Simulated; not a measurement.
# Cu12Zr4, PBEsol: a self-consistent calculation at fixed positions

Program: an electronic-structure code (development build), plane waves with its own PAW datasets. The cell is a known structure type with other elements put in, at an estimated volume. It was generated, and needn't be a real material.

## Input

Lengths are in Å, energies in eV and positions fractional. Keys for the starting density, mixing and convergence are left out.

```yaml
crystal:
  lattice:
    - [4.785101, 4.785101, 0.0]
    - [4.785101, -4.785101, 0.0]
    - [0.0, 0.0, 4.785101]
  atoms:
    - { symbol: Cu, position: [0.125, 0.125, 0.5] }
    - { symbol: Cu, position: [0.625, 0.625, 0.5] }
    - { symbol: Cu, position: [0.125, 0.375, 0.0] }
    - { symbol: Cu, position: [0.625, 0.875, 0.0] }
    - { symbol: Cu, position: [0.375, 0.375, 0.5] }
    - { symbol: Cu, position: [0.875, 0.875, 0.5] }
    - { symbol: Cu, position: [0.375, 0.125, 0.0] }
    - { symbol: Cu, position: [0.875, 0.625, 0.0] }
    - { symbol: Cu, position: [0.25, 0.75, 0.75] }
    - { symbol: Cu, position: [0.75, 0.25, 0.75] }
    - { symbol: Cu, position: [0.25, 0.75, 0.25] }
    - { symbol: Cu, position: [0.75, 0.25, 0.25] }
    - { symbol: Zr, position: [0.0, 0.0, 0.0] }
    - { symbol: Zr, position: [0.5, 0.5, 0.0] }
    - { symbol: Zr, position: [0.0, 0.5, 0.5] }
    - { symbol: Zr, position: [0.5, 0.0, 0.5] }
kpoints:
  mp_grid: { grid: [3, 3, 4], shift: [0.0, 0.0, 0.0] }
magnetization:
  spin_polarized: false
scf:
  occupations: { method: fermi_dirac }
hamiltonian:
  pseudopotentials: { kind: paw }
  xc: pbesol
basis:
  ecutwfc: 420
```

## Result

- Free energy: -95579.3061 eV per cell, -5973.7066 eV per atom (its zero depends on the PAW datasets)
- Energy extrapolated to zero smearing: -95579.0492 eV per cell
- Valence electrons: 276
- k-points at the start of the run: 9
- Spin: not polarised

Electrons near each atom are the smooth valence density's integral over a sphere (radii in Å: Cu 1.40, Zr 1.40). The spheres may overlap, only waves up to 11 Å⁻¹ are summed, and the values aren't ionic charges.

| Atom | Electrons |
|---|---|
| Cu 1 | 18.85 |
| Cu 2 | 18.85 |
| Cu 3 | 18.85 |
| Cu 4 | 18.85 |
| Cu 5 | 18.85 |
| Cu 6 | 18.85 |
| Cu 7 | 18.85 |
| Cu 8 | 18.85 |
| Cu 9 | 18.85 |
| Cu 10 | 18.85 |
| Cu 11 | 18.85 |
| Cu 12 | 18.85 |
| Zr 13 | 10.43 |
| Zr 14 | 10.43 |
| Zr 15 | 10.43 |
| Zr 16 | 10.43 |

Long-wave Fourier components of the smooth valence density, as its integral over the cell times exp(-iG·r), in electrons:

| h k l | d, Å | Re | Im |
|---|---|---|---|
| 0 2 0 | 3.384 | -34.3 | 0.00 |
| 1 1 1 | 3.384 | -34.3 | 0.00 |
| 1 1 -1 | 3.384 | -34.3 | 0.00 |
| 1 -1 1 | 3.384 | -34.3 | 0.00 |
| 1 -1 -1 | 3.384 | -34.3 | 0.00 |
| 2 0 0 | 3.384 | -34.3 | 0.00 |
| 0 0 2 | 2.393 | 68.7 | 0.00 |
| 2 2 0 | 2.393 | 68.7 | 0.00 |
| 2 -2 0 | 2.393 | 68.7 | 0.00 |
| 1 1 2 | 2.140 | -95.3 | 0.00 |
| 1 1 -2 | 2.140 | -95.3 | 0.00 |
| 1 3 0 | 2.140 | -95.2 | 0.00 |
| 1 -3 0 | 2.140 | 95.2 | 0.00 |
| 1 -1 2 | 2.140 | 95.3 | 0.00 |

This state isn't known to be the ground state.
